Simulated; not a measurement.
# Si2LuRh2, PBE: a self-consistent calculation at fixed positions

Program: an electronic-structure code (development build), plane waves with its own PAW datasets. The cell matches entry 1521572 of the Crystallography Open Database, at 1.034 times its volume per atom.

## Input

Lengths are in Å, energies in eV and positions fractional. Keys for the starting density, mixing and convergence are left out.

```yaml
crystal:
  lattice:
    - [0.0, 4.049203, 0.0]
    - [4.049203, 0.0, 0.0]
    - [2.024602, 2.024602, -4.969247]
  atoms:
    - { symbol: Si, position: [0.362, 0.362, 0.276] }
    - { symbol: Si, position: [0.638, 0.638, 0.724] }
    - { symbol: Lu, position: [0.0, 0.0, 0.0] }
    - { symbol: Rh, position: [0.75, 0.25, 0.5] }
    - { symbol: Rh, position: [0.25, 0.75, 0.5] }
kpoints:
  mp_grid: { grid: [5, 5, 4], shift: [0.0, 0.0, 0.5] }
magnetization:
  spin_polarized: false
scf:
  occupations: { method: fermi_dirac }
  lower_state_search: "off"
hamiltonian:
  pseudopotentials: { kind: paw }
  xc: pbe
basis:
  ecutwfc: 420
```

## Result

- Free energy: -28814.7002 eV per cell, -5762.9400 eV per atom (its zero depends on the PAW datasets)
- Energy extrapolated to zero smearing: -28814.6580 eV per cell
- Valence electrons: 67
- k-points at the start of the run: 30
- Spin: not polarised

Electrons near each atom are the smooth valence density's integral over a sphere (radii in Å: Si 1.40, Lu 1.40, Rh 1.40). The spheres may overlap, only waves up to 11 Å⁻¹ are summed, and the values aren't ionic charges.

| Atom | Electrons |
|---|---|
| Si 1 | 4.05 |
| Si 2 | 4.05 |
| Lu 3 | 22.76 |
| Rh 4 | 16.76 |
| Rh 5 | 16.76 |

Long-wave Fourier components of the smooth valence density, as its integral over the cell times exp(-iG·r), in electrons:

| h k l | d, Å | Re | Im |
|---|---|---|---|
| 0 0 1 | 4.969 | -7.99 | 0.00 |
| 0 1 0 | 3.750 | 16.9 | 0.00 |
| 0 1 1 | 3.750 | 16.9 | 0.00 |
| 1 0 0 | 3.750 | 16.9 | 0.00 |
| 1 0 1 | 3.750 | 16.9 | 0.00 |
| 1 1 1 | 2.863 | -2.13 | 0.00 |
| 1 -1 0 | 2.863 | -2.13 | 0.00 |
| 0 1 2 | 2.564 | 16.5 | 0.00 |
| 0 1 -1 | 2.564 | 16.5 | 0.00 |
| 1 0 2 | 2.564 | 16.5 | 0.00 |
| 1 0 -1 | 2.564 | 16.5 | 0.00 |
| 0 0 2 | 2.485 | 31.8 | 0.00 |
| 1 1 2 | 2.481 | 32.7 | 0.00 |
| 1 1 0 | 2.481 | 32.7 | 0.00 |

This state isn't known to be the ground state.
